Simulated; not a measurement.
# Cs3O8Na2As2, r2SCAN: a self-consistent calculation at fixed positions

Program: an electronic-structure code (development build), plane waves with its own PAW datasets. The cell is a crystal's, with a point defect. It was generated, and needn't be a real material.

## Input

Lengths are in Å, energies in eV and positions fractional. Keys for the starting density, mixing and convergence are left out.

```yaml
crystal:
  lattice:
    - [8.357941, -0.098273, -0.116269]
    - [-0.07312, 6.32476, -0.037896]
    - [-0.296377, -0.034768, 6.161896]
  atoms:
    - { symbol: Cs, position: [0.50173, 0.250396, 0.696177] }
    - { symbol: O, position: [0.174322, 0.731224, 0.042714] }
    - { symbol: O, position: [0.82752, 0.257927, 0.952349] }
    - { symbol: Cs, position: [0.191812, 0.252796, 0.181484] }
    - { symbol: Cs, position: [0.80673, 0.739194, 0.835961] }
    - { symbol: Na, position: [0.018519, 0.755662, 0.371995] }
    - { symbol: Na, position: [0.999593, 0.255181, 0.665226] }
    - { symbol: O, position: [0.175532, 0.518735, 0.64971] }
    - { symbol: O, position: [0.825106, 0.025124, 0.359692] }
    - { symbol: O, position: [0.840676, 0.477382, 0.358908] }
    - { symbol: O, position: [0.175122, 0.962598, 0.630565] }
    - { symbol: O, position: [0.446796, 0.762556, 0.802096] }
    - { symbol: O, position: [0.561356, 0.261182, 0.187649] }
    - { symbol: As, position: [0.24423, 0.756521, 0.781886] }
    - { symbol: As, position: [0.762062, 0.244277, 0.236515] }
kpoints:
  mp_grid: { grid: [2, 3, 3], shift: [0.5, 0.5, 0.0] }
magnetization:
  spin_polarized: false
scf:
  occupations: { method: fermi_dirac }
  lower_state_search: "off"
hamiltonian:
  pseudopotentials: { kind: paw }
  xc: r2scan
total_charge: -1
basis:
  ecutwfc: 500
```

## Result

- Free energy: -34313.5785 eV per cell, -2287.5719 eV per atom (its zero depends on the PAW datasets)
- Energy extrapolated to zero smearing: -34313.5785 eV per cell
- Valence electrons: 124
- k-points at the start of the run: 9
- Spin: not polarised

Electrons near each atom are the smooth valence density's integral over a sphere (radii in Å: Cs 1.40, O 0.95, Na 1.40, As 1.40). The spheres may overlap, only waves up to 11 Å⁻¹ are summed, and the values aren't ionic charges.

| Atom | Electrons |
|---|---|
| Cs 1 | 6.71 |
| O 2 | 5.71 |
| O 3 | 5.66 |
| Cs 4 | 6.70 |
| Cs 5 | 6.70 |
| Na 6 | 8.36 |
| Na 7 | 8.38 |
| O 8 | 5.73 |
| O 9 | 5.78 |
| O 10 | 5.72 |
| O 11 | 5.77 |
| O 12 | 5.76 |
| O 13 | 5.76 |
| As 14 | 16.37 |
| As 15 | 16.28 |

Long-wave Fourier components of the smooth valence density, as its integral over the cell times exp(-iG·r), in electrons:

| h k l | d, Å | Re | Im |
|---|---|---|---|
| 1 0 0 | 8.341 | 21.7 | -0.92 |
| 0 1 0 | 6.323 | -0.70 | -6.44 |
| 0 0 1 | 6.157 | -1.46 | 7.10 |
| 1 0 -1 | 5.107 | -41.0 | 5.65 |
| 1 -1 0 | 5.098 | -33.2 | -5.06 |
| 1 1 0 | 4.982 | 30.8 | 5.07 |
| 1 0 1 | 4.813 | 19.3 | -5.16 |
| 0 1 -1 | 4.439 | 24.0 | 1.86 |
| 0 1 1 | 4.384 | -26.7 | 1.42 |
| 2 0 0 | 4.170 | -20.3 | -0.71 |
| 1 -1 -1 | 3.982 | 3.94 | 3.44 |
| 1 1 -1 | 3.965 | -6.90 | -0.98 |
| 1 -1 1 | 3.874 | -18.8 | 2.18 |
| 1 1 1 | 3.787 | 20.0 | -3.56 |

This state isn't known to be the ground state.
